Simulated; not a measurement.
# O8C4H4, PBE: a self-consistent calculation at fixed positions

Program: an electronic-structure code (development build), plane waves with its own PAW datasets. The cell is strained, with displaced atoms. It was generated, and needn't be a real material.

## Input

Lengths are in Å, energies in eV and positions fractional. Keys for the starting density, mixing and convergence are left out.

```yaml
crystal:
  lattice:
    - [5.362394, 0.024753, -0.008636]
    - [0.027669, 6.003978, 0.040408]
    - [-2.412675, 0.021831, 4.914872]
  atoms:
    - { symbol: O, position: [0.324055, 0.613723, 0.177251] }
    - { symbol: O, position: [0.671452, 0.099782, 0.32035] }
    - { symbol: O, position: [0.670274, 0.397841, 0.82609] }
    - { symbol: O, position: [0.328385, 0.887677, 0.677922] }
    - { symbol: O, position: [0.179087, 0.383572, 0.80528] }
    - { symbol: O, position: [0.827188, 0.893816, 0.701071] }
    - { symbol: O, position: [0.829069, 0.607797, 0.21057] }
    - { symbol: O, position: [0.176708, 0.11122, 0.304025] }
    - { symbol: C, position: [0.355981, 0.493033, 0.006145] }
    - { symbol: C, position: [0.641405, 0.005419, 0.496976] }
    - { symbol: C, position: [0.642514, 0.495841, 0.99656] }
    - { symbol: C, position: [0.355213, 0.992551, 0.498463] }
    - { symbol: H, position: [0.009912, 0.398469, 0.809375] }
    - { symbol: H, position: [0.987836, 0.89628, 0.684039] }
    - { symbol: H, position: [0.998915, 0.612818, 0.183356] }
    - { symbol: H, position: [0.009668, 0.102603, 0.316329] }
kpoints:
  mp_grid: { grid: [4, 3, 4], shift: [0.0, 0.0, 0.5] }
magnetization:
  spin_polarized: false
scf:
  occupations: { method: fermi_dirac }
  lower_state_search: "off"
hamiltonian:
  pseudopotentials: { kind: paw }
  xc: pbe
basis:
  ecutwfc: 420
```

## Result

- Free energy: -5602.3504 eV per cell, -350.1469 eV per atom (its zero depends on the PAW datasets)
- Energy extrapolated to zero smearing: -5602.3504 eV per cell
- Valence electrons: 68
- k-points at the start of the run: 24
- Spin: not polarised

Electrons near each atom are the smooth valence density's integral over a sphere (radii in Å: O 0.95, C 1.06, H 0.66). The spheres may overlap, only waves up to 11 Å⁻¹ are summed, and the values aren't ionic charges.

| Atom | Electrons |
|---|---|
| O 1 | 5.91 |
| O 2 | 6.03 |
| O 3 | 6.06 |
| O 4 | 5.97 |
| O 5 | 6.14 |
| O 6 | 6.15 |
| O 7 | 6.01 |
| O 8 | 6.15 |
| C 9 | 5.48 |
| C 10 | 5.78 |
| C 11 | 5.66 |
| C 12 | 5.68 |
| H 13 | 1.18 |
| H 14 | 1.23 |
| H 15 | 1.01 |
| H 16 | 1.16 |

Long-wave Fourier components of the smooth valence density, as its integral over the cell times exp(-iG·r), in electrons:

| h k l | d, Å | Re | Im |
|---|---|---|---|
| 0 1 0 | 6.003 | 0.27 | 0.21 |
| 0 0 1 | 4.911 | -0.10 | -0.33 |
| 1 0 0 | 4.809 | -5.12 | -0.34 |
| 1 0 -1 | 4.600 | -0.17 | -0.02 |
| 0 1 1 | 3.826 | -22.4 | -0.52 |
| 1 1 0 | 3.780 | -0.43 | 0.10 |
| 0 1 -1 | 3.776 | -22.7 | -0.49 |
| 1 -1 0 | 3.728 | 0.40 | 0.04 |
| 1 1 -1 | 3.653 | 7.09 | -0.19 |
| 1 -1 -1 | 3.650 | 7.28 | -0.77 |
| 0 2 0 | 3.002 | 16.1 | 0.40 |
| 1 0 1 | 2.861 | -0.17 | -0.33 |
| 1 0 -2 | 2.730 | -4.08 | -0.43 |
| 2 0 -1 | 2.677 | 0.07 | -0.50 |

This state isn't known to be the ground state.
